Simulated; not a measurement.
# Cs2Cl6Re, r2SCAN: a self-consistent calculation at fixed positions

Program: an electronic-structure code (development build), plane waves with its own PAW datasets. The cell is a slab in vacuum. It was generated, and needn't be a real material.

## Input

Lengths are in Å, energies in eV and positions fractional. Keys for the starting density, mixing and convergence are left out.

```yaml
crystal:
  lattice:
    - [7.667973, 0.0, 0.0]
    - [3.887237, 6.320454, 0.0]
    - [0.0, 0.0, 21.66290088]
  atoms:
    - { symbol: Cs, position: [0.38448, 0.366251, 0.46471988] }
    - { symbol: Cs, position: [0.038395, 0.045172, 0.59971928] }
    - { symbol: Cl, position: [0.356944, 0.888958, 0.4530431] }
    - { symbol: Cl, position: [0.506925, 0.531727, 0.60762411] }
    - { symbol: Cl, position: [0.058663, 0.54635, 0.59639114] }
    - { symbol: Cl, position: [0.881136, 0.909344, 0.45220041] }
    - { symbol: Cl, position: [0.876712, 0.354655, 0.46412039] }
    - { symbol: Cl, position: [0.557137, 0.070808, 0.60384751] }
    - { symbol: Re, position: [0.040531, 0.051061, 0.39237589] }
kpoints:
  mp_grid: { grid: [3, 3, 1], shift: [0.5, 0.0, 0.0] }
magnetization:
  spin_polarized: false
scf:
  occupations: { method: fermi_dirac }
  lower_state_search: "off"
hamiltonian:
  pseudopotentials: { kind: paw }
  xc: r2scan
efield:
  axis: 3
  dipole_correction: true
  amplitude: 0.093
basis:
  ecutwfc: 500
```

## Result

- Free energy: -28757.4995 eV per cell, -3195.2777 eV per atom (its zero depends on the PAW datasets)
- Energy extrapolated to zero smearing: -28757.2228 eV per cell
- Valence electrons: 75
- k-points at the start of the run: 5
- Spin: not polarised

Electrons near each atom are the smooth valence density's integral over a sphere (radii in Å: Cs 1.40, Cl 1.28, Re 1.40). The spheres may overlap, only waves up to 11 Å⁻¹ are summed, and the values aren't ionic charges.

| Atom | Electrons |
|---|---|
| Cs 1 | 6.67 |
| Cs 2 | 6.67 |
| Cl 3 | 6.15 |
| Cl 4 | 6.00 |
| Cl 5 | 6.02 |
| Cl 6 | 6.18 |
| Cl 7 | 6.13 |
| Cl 8 | 6.00 |
| Re 9 | 13.24 |

Long-wave Fourier components of the smooth valence density, as its integral over the cell times exp(-iG·r), in electrons:

| h k l | d, Å | Re | Im |
|---|---|---|---|
| 0 0 1 | 21.663 | -63.7 | 1.00 |
| 0 0 2 | 10.832 | 35.6 | 0.53 |
| 0 0 3 | 7.221 | -3.78 | -5.45 |
| 1 1 0 | 6.580 | 15.9 | -3.14 |
| 1 0 0 | 6.532 | 12.8 | -5.41 |
| 0 1 0 | 6.321 | 13.7 | -8.09 |
| 1 1 1 | 6.296 | -18.8 | -3.37 |
| 1 1 -1 | 6.296 | -6.31 | 7.84 |
| 1 0 1 | 6.253 | -11.6 | -3.67 |
| 1 0 -1 | 6.253 | -8.79 | 12.5 |
| 0 1 1 | 6.067 | -12.3 | -1.73 |
| 0 1 -1 | 6.067 | -9.06 | 15.5 |
| 1 1 2 | 5.624 | 14.0 | 8.72 |
| 1 1 -2 | 5.624 | -5.06 | -8.90 |

This state isn't known to be the ground state.
